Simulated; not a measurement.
# Br4Rb4Zn2, PBE: a self-consistent calculation at fixed positions

Program: an electronic-structure code (development build), plane waves with its own PAW datasets. The cell is a known structure type with other elements put in, then strained and with its atoms displaced. It was generated, and needn't be a real material.

## Input

Lengths are in Å, energies in eV and positions fractional. Keys for the starting density, mixing and convergence are left out.

```yaml
crystal:
  lattice:
    - [0.03889, -0.175713, 6.922353]
    - [7.588686, 0.142435, 0.04262]
    - [3.910245, 7.531203, -3.622851]
  atoms:
    - { symbol: Br, position: [0.909082, 0.33095, 0.788135] }
    - { symbol: Br, position: [0.065399, 0.712983, 0.194461] }
    - { symbol: Br, position: [0.614158, 0.055636, 0.194072] }
    - { symbol: Br, position: [0.404553, 0.87749, 0.757128] }
    - { symbol: Rb, position: [0.115115, 0.194194, 0.264078] }
    - { symbol: Rb, position: [0.887324, 0.819906, 0.715615] }
    - { symbol: Rb, position: [0.3266, 0.483218, 0.693755] }
    - { symbol: Rb, position: [0.613887, 0.530726, 0.281946] }
    - { symbol: Zn, position: [0.240551, 0.018158, 0.005258] }
    - { symbol: Zn, position: [0.767466, 0.969677, 0.08355] }
kpoints:
  mp_grid: { grid: [3, 3, 3], shift: [0.0, 0.5, 0.0] }
magnetization:
  spin_polarized: false
scf:
  occupations: { method: fermi_dirac }
  lower_state_search: "off"
hamiltonian:
  pseudopotentials: { kind: paw }
  xc: pbe
basis:
  ecutwfc: 420
```

## Result

- Free energy: -30845.8554 eV per cell, -3084.5855 eV per atom (its zero depends on the PAW datasets)
- Energy extrapolated to zero smearing: -30845.8148 eV per cell
- Valence electrons: 88
- k-points at the start of the run: 14
- Spin: not polarised

Electrons near each atom are the smooth valence density's integral over a sphere (radii in Å: Br 1.40, Rb 1.40, Zn 1.40). The spheres may overlap, only waves up to 11 Å⁻¹ are summed, and the values aren't ionic charges.

| Atom | Electrons |
|---|---|
| Br 1 | 6.09 |
| Br 2 | 6.13 |
| Br 3 | 6.44 |
| Br 4 | 6.04 |
| Rb 5 | 7.46 |
| Rb 6 | 7.45 |
| Rb 7 | 7.46 |
| Rb 8 | 7.44 |
| Zn 9 | 11.16 |
| Zn 10 | 11.72 |

Long-wave Fourier components of the smooth valence density, as its integral over the cell times exp(-iG·r), in electrons:

| h k l | d, Å | Re | Im |
|---|---|---|---|
| 0 0 1 | 7.361 | 20.4 | -5.58 |
| 0 1 1 | 6.848 | 18.6 | -7.48 |
| 0 1 0 | 6.641 | 18.6 | 3.94 |
| 1 0 -1 | 6.385 | -4.36 | -0.27 |
| 1 0 0 | 6.141 | 4.89 | -0.56 |
| 1 1 0 | 5.143 | -1.39 | 0.28 |
| 1 -1 -1 | 5.078 | -0.44 | 3.12 |
| 1 -1 -2 | 4.307 | -8.23 | -5.93 |
| 1 1 -1 | 4.240 | -3.64 | -1.66 |
| 0 1 2 | 4.193 | 23.6 | -12.8 |
| 1 1 1 | 4.192 | -1.37 | -1.33 |
| 1 0 -2 | 4.101 | -6.34 | -3.54 |
| 1 -1 0 | 4.064 | 7.47 | 2.84 |
| 0 1 -1 | 4.051 | 25.5 | 6.28 |

This state isn't known to be the ground state.
